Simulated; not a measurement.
# CdTlSe2, PBE: a self-consistent calculation at fixed positions

Program: an electronic-structure code (development build), plane waves with its own PAW datasets. The cell is a known structure type with other elements put in, then strained and with its atoms displaced. It was generated, and needn't be a real material.

## Input

Lengths are in Å, energies in eV and positions fractional. Keys for the starting density, mixing and convergence are left out.

```yaml
crystal:
  lattice:
    - [1.870836, 3.323139, 0.022888]
    - [-1.900834, 3.340459, 0.033681]
    - [-0.020165, 0.06102, 7.200749]
  atoms:
    - { symbol: Cd, position: [0.019926, 0.996462, 0.972003] }
    - { symbol: Tl, position: [0.932221, 0.074883, 0.509165] }
    - { symbol: Se, position: [0.35588, 0.372048, 0.251944] }
    - { symbol: Se, position: [0.678205, 0.611994, 0.746932] }
kpoints:
  mp_grid: { grid: [6, 6, 3], shift: [0.5, 0.0, 0.5] }
magnetization:
  spin_polarized: false
scf:
  occupations: { method: fermi_dirac, width: 0.105 }
  lower_state_search: "off"
hamiltonian:
  pseudopotentials: { kind: paw }
  xc: pbe
basis:
  ecutwfc: 420
```

## Result

- Free energy: -30636.8915 eV per cell, -7659.2229 eV per atom (its zero depends on the PAW datasets)
- Energy extrapolated to zero smearing: -30636.8733 eV per cell
- Valence electrons: 65
- k-points at the start of the run: 54
- Spin: not polarised

Electrons near each atom are the smooth valence density's integral over a sphere (radii in Å: Cd 1.40, Tl 1.40, Se 1.40). The spheres may overlap, only waves up to 11 Å⁻¹ are summed, and the values aren't ionic charges.

| Atom | Electrons |
|---|---|
| Cd 1 | 18.70 |
| Tl 2 | 11.40 |
| Se 3 | 15.00 |
| Se 4 | 15.21 |

Long-wave Fourier components of the smooth valence density, as its integral over the cell times exp(-iG·r), in electrons:

| h k l | d, Å | Re | Im |
|---|---|---|---|
| 0 0 1 | 7.200 | 6.28 | 3.82 |
| 0 0 2 | 3.600 | -2.16 | 4.05 |
| 1 1 0 | 3.331 | 17.4 | -1.58 |
| 0 1 0 | 3.295 | 4.18 | -3.92 |
| 1 0 0 | 3.269 | 8.84 | 2.62 |
| 1 1 1 | 3.043 | 28.1 | 0.56 |
| 0 1 1 | 3.011 | -7.46 | 5.31 |
| 1 1 -1 | 3.004 | -15.2 | -2.53 |
| 0 1 -1 | 2.981 | 22.0 | 1.40 |
| 1 0 1 | 2.981 | -11.2 | 0.14 |
| 1 0 -1 | 2.973 | 25.1 | -9.18 |
| 1 1 2 | 2.466 | 19.6 | 1.87 |
| 0 1 2 | 2.447 | 29.2 | 2.00 |
| 1 1 -2 | 2.425 | 19.7 | -4.86 |

This state isn't known to be the ground state.
